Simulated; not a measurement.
# C8Ca4, r2SCAN: a self-consistent calculation at fixed positions

Program: an electronic-structure code (development build), plane waves with its own PAW datasets. The cell is strained, with displaced atoms. It was generated, and needn't be a real material.

## Input

Lengths are in Å, energies in eV and positions fractional. Keys for the starting density, mixing and convergence are left out.

```yaml
crystal:
  lattice:
    - [4.39651462, 6.02602156, 0.00676748]
    - [4.24265182, -5.93167684, 0.18505969]
    - [0.08942899, 0.29693735, -3.97376893]
  atoms:
    - { symbol: C, position: [0.32301856, 0.04749931, 0.80260289] }
    - { symbol: C, position: [0.67330902, 0.92771183, 0.20763542] }
    - { symbol: Ca, position: [0.50406402, 0.22917836, 0.25040847] }
    - { symbol: Ca, position: [0.48357071, 0.77043917, 0.72908137] }
    - { symbol: Ca, position: [0.00099188, 0.7616072, 0.22497452] }
    - { symbol: Ca, position: [0.00731248, 0.23564368, 0.77154012] }
    - { symbol: C, position: [0.18787367, 0.94738483, 0.68172331] }
    - { symbol: C, position: [0.83451674, 0.0760034, 0.30766114] }
    - { symbol: C, position: [0.7260682, 0.40827278, 0.68748743] }
    - { symbol: C, position: [0.22927017, 0.56900998, 0.37451351] }
    - { symbol: C, position: [0.75023279, 0.55779438, 0.79826182] }
    - { symbol: C, position: [0.2496772, 0.41345705, 0.18357778] }
kpoints:
  mp_grid: { grid: [3, 3, 5], shift: [0.0, 0.5, 0.0] }
magnetization:
  spin_polarized: false
scf:
  occupations: { method: fermi_dirac, width: 0.0171 }
  lower_state_search: "off"
hamiltonian:
  pseudopotentials: { kind: paw }
  xc: r2scan
basis:
  ecutwfc: 500
```

## Result

- Free energy: -9297.4015 eV per cell, -774.7835 eV per atom (its zero depends on the PAW datasets)
- Energy extrapolated to zero smearing: -9297.4015 eV per cell
- Valence electrons: 72
- k-points at the start of the run: 23
- Spin: not polarised

Electrons near each atom are the smooth valence density's integral over a sphere (radii in Å: C 1.06, Ca 1.40). The spheres may overlap, only waves up to 11 Å⁻¹ are summed, and the values aren't ionic charges.

| Atom | Electrons |
|---|---|
| C 1 | 4.54 |
| C 2 | 3.91 |
| Ca 3 | 8.43 |
| Ca 4 | 8.42 |
| Ca 5 | 8.37 |
| Ca 6 | 8.43 |
| C 7 | 4.52 |
| C 8 | 3.92 |
| C 9 | 4.62 |
| C 10 | 3.98 |
| C 11 | 4.58 |
| C 12 | 3.95 |

Long-wave Fourier components of the smooth valence density, as its integral over the cell times exp(-iG·r), in electrons:

| h k l | d, Å | Re | Im |
|---|---|---|---|
| 1 0 0 | 7.072 | -0.12 | -1.34 |
| 0 1 0 | 6.916 | 4.17 | -1.04 |
| 1 -1 0 | 5.954 | -2.04 | -0.78 |
| 1 1 0 | 4.320 | 0.27 | -0.88 |
| 0 0 1 | 3.970 | -0.67 | 0.85 |
| 2 -1 0 | 3.639 | 5.33 | 1.38 |
| 1 -2 0 | 3.575 | -0.42 | 1.30 |
| 1 0 1 | 3.542 | 1.30 | -0.12 |
| 2 0 0 | 3.536 | 7.61 | -0.88 |
| 0 1 -1 | 3.524 | 0.65 | -0.68 |
| 0 2 0 | 3.458 | -10.8 | 0.81 |
| 1 -1 1 | 3.449 | -2.82 | -2.14 |
| 1 0 -1 | 3.387 | 0.10 | 1.46 |
| 0 1 1 | 3.367 | 0.39 | -1.44 |

This state isn't known to be the ground state.
